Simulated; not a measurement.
# Ru2Br4, LDA +U with spin-orbit coupling: a self-consistent calculation at fixed positions

Program: an electronic-structure code (development build), plane waves with its own PAW datasets. The cell is a known structure type with other elements put in, then strained and with its atoms displaced. It was generated, and needn't be a real material.

## Input

Lengths are in Å, energies in eV and positions fractional. Keys for the starting density, mixing and convergence are left out.

```yaml
crystal:
  lattice:
    - [6.177389, 0.016511, -0.009916]
    - [0.016321, 6.106435, 0.017316]
    - [-0.006837, 0.012078, 4.235061]
  atoms:
    - { symbol: Ru, position: [0.016173, 0.976908, 0.029364], spin: 2, spin_axis: [1.0, 0.00267, -0.00161] }
    - { symbol: Ru, position: [0.53686, 0.462781, 0.442898], spin: 2, spin_axis: [1.0, 0.00267, -0.00161] }
    - { symbol: Br, position: [0.248691, 0.29453, 0.956609] }
    - { symbol: Br, position: [0.693642, 0.738902, 0.990946] }
    - { symbol: Br, position: [0.810701, 0.247118, 0.604619] }
    - { symbol: Br, position: [0.204241, 0.762297, 0.505682] }
kpoints:
  mp_grid: { grid: [3, 3, 4], shift: [0.5, 0.0, 0.0] }
magnetization:
  noncollinear: true
  spin_orbit: true
scf:
  occupations: { method: fermi_dirac }
hamiltonian:
  pseudopotentials: { kind: paw_fr }
  xc: lda
  hubbard:
    projectors: all-electron-ortho-atomic
    sites: [{ species: Ru, l: d, u_eff: 2.29 }]
basis:
  ecutwfc: 420
```

## Result

- Free energy: -22290.3483 eV per cell, -3715.0581 eV per atom (its zero depends on the PAW datasets)
- Energy extrapolated to zero smearing: -22290.3226 eV per cell
- Valence electrons: 60
- k-points at the start of the run: 36
- Spin: spinor wavefunctions
- Total spin moment of the cell: about (-0.9, -1.2, 0.3) μB

Electrons near each atom are the smooth valence density's integral over a sphere (radii in Å: Ru 1.40, Br 1.40). The spheres may overlap, only waves up to 11 Å⁻¹ are summed, and the values aren't ionic charges. The spin moments are the program's own, under a smooth weight round each atom that overlaps its neighbours', so an atom can show some of a neighbour's spin and they needn't add up to the total.

| Atom | Electrons | Spin moment (x, y, z), μB |
|---|---|---|
| Ru 1 | 14.81 | 0.83, 0.97, -0.19 |
| Ru 2 | 14.76 | -1.39, -1.72, 0.40 |
| Br 3 | 6.09 | -0.02, -0.03, 0.01 |
| Br 4 | 6.08 | -0.03, -0.04, 0.01 |
| Br 5 | 6.24 | -0.12, -0.15, 0.04 |
| Br 6 | 6.03 | 0.00, -0.01, 0.00 |

Eigenvalues of the Hubbard occupation matrices (spin and orbital together):

- Ru 1 4d: 0.21 0.22 0.41 0.44 0.94 0.95 0.97 0.98 0.98 0.98
- Ru 2 4d: 0.17 0.24 0.28 0.40 0.92 0.97 0.98 0.98 0.99 0.99

Long-wave Fourier components of the smooth valence density, as its integral over the cell times exp(-iG·r), in electrons:

| h k l | d, Å | Re | Im |
|---|---|---|---|
| 1 0 0 | 6.177 | 2.12 | 1.23 |
| 0 1 0 | 6.106 | -1.12 | -0.99 |
| 1 1 0 | 4.354 | 24.5 | -0.76 |
| 1 -1 0 | 4.331 | 23.0 | -5.88 |
| 0 0 1 | 4.235 | 1.35 | -2.17 |
| 1 0 -1 | 3.498 | 17.6 | -5.16 |
| 0 1 1 | 3.489 | 20.9 | 4.84 |
| 1 0 1 | 3.488 | 16.6 | -0.22 |
| 0 1 -1 | 3.471 | 16.5 | 1.89 |
| 2 0 0 | 3.089 | 8.60 | -8.00 |
| 0 2 0 | 3.053 | 6.96 | 8.70 |
| 1 1 1 | 3.039 | -9.21 | -4.14 |
| 1 -1 -1 | 3.038 | 14.2 | 9.09 |
| 1 1 -1 | 3.033 | -10.2 | 4.48 |

This state isn't known to be the ground state.
